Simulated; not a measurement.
# Si2Ni2S, PBE: a self-consistent calculation at fixed positions

Program: an electronic-structure code (development build), plane waves with its own PAW datasets. The cell is a known structure type with other elements put in, at an estimated volume. It was generated, and needn't be a real material.

## Input

Lengths are in Å, energies in eV and positions fractional. Keys for the starting density, mixing and convergence are left out.

```yaml
crystal:
  lattice:
    - [0.0, 3.882945, 0.0]
    - [3.882945, 0.0, 0.0]
    - [1.941472, 1.941472, -4.720686]
  atoms:
    - { symbol: Si, position: [0.375, 0.375, 0.25] }
    - { symbol: Si, position: [0.625, 0.625, 0.75] }
    - { symbol: Ni, position: [0.75, 0.25, 0.5] }
    - { symbol: Ni, position: [0.25, 0.75, 0.5] }
    - { symbol: S, position: [0.0, 0.0, 0.0] }
kpoints:
  mp_grid: { grid: [5, 5, 4], shift: [0.0, 0.0, 0.0] }
magnetization:
  spin_polarized: false
scf:
  occupations: { method: fermi_dirac, width: 0.0392 }
  lower_state_search: "off"
hamiltonian:
  pseudopotentials: { kind: paw }
  xc: pbe
basis:
  ecutwfc: 420
```

## Result

- Free energy: -13852.7884 eV per cell, -2770.5577 eV per atom (its zero depends on the PAW datasets)
- Energy extrapolated to zero smearing: -13852.7837 eV per cell
- Valence electrons: 50
- k-points at the start of the run: 33
- Spin: not polarised

Electrons near each atom are the smooth valence density's integral over a sphere (radii in Å: Si 1.40, Ni 1.38, S 1.32). The spheres may overlap, only waves up to 11 Å⁻¹ are summed, and the values aren't ionic charges.

| Atom | Electrons |
|---|---|
| Si 1 | 3.63 |
| Si 2 | 3.63 |
| Ni 3 | 18.00 |
| Ni 4 | 18.00 |
| S 5 | 5.06 |

Long-wave Fourier components of the smooth valence density, as its integral over the cell times exp(-iG·r), in electrons:

| h k l | d, Å | Re | Im |
|---|---|---|---|
| 0 0 1 | 4.721 | -27.5 | 0.00 |
| 0 1 1 | 3.591 | 1.07 | 0.00 |
| 1 0 1 | 3.591 | 1.07 | 0.00 |
| 0 1 0 | 3.591 | 1.07 | 0.00 |
| 1 0 0 | 3.591 | 1.07 | 0.00 |
| 1 1 1 | 2.746 | -22.2 | 0.00 |
| 1 -1 0 | 2.746 | -22.2 | 0.00 |
| 0 1 2 | 2.445 | 2.29 | 0.00 |
| 0 1 -1 | 2.445 | 2.29 | 0.00 |
| 1 0 2 | 2.445 | 2.29 | 0.00 |
| 1 0 -1 | 2.445 | 2.29 | 0.00 |
| 1 1 0 | 2.373 | 25.3 | 0.00 |
| 1 1 2 | 2.373 | 25.3 | 0.00 |
| 1 -1 1 | 2.373 | 25.3 | 0.00 |

This state isn't known to be the ground state.
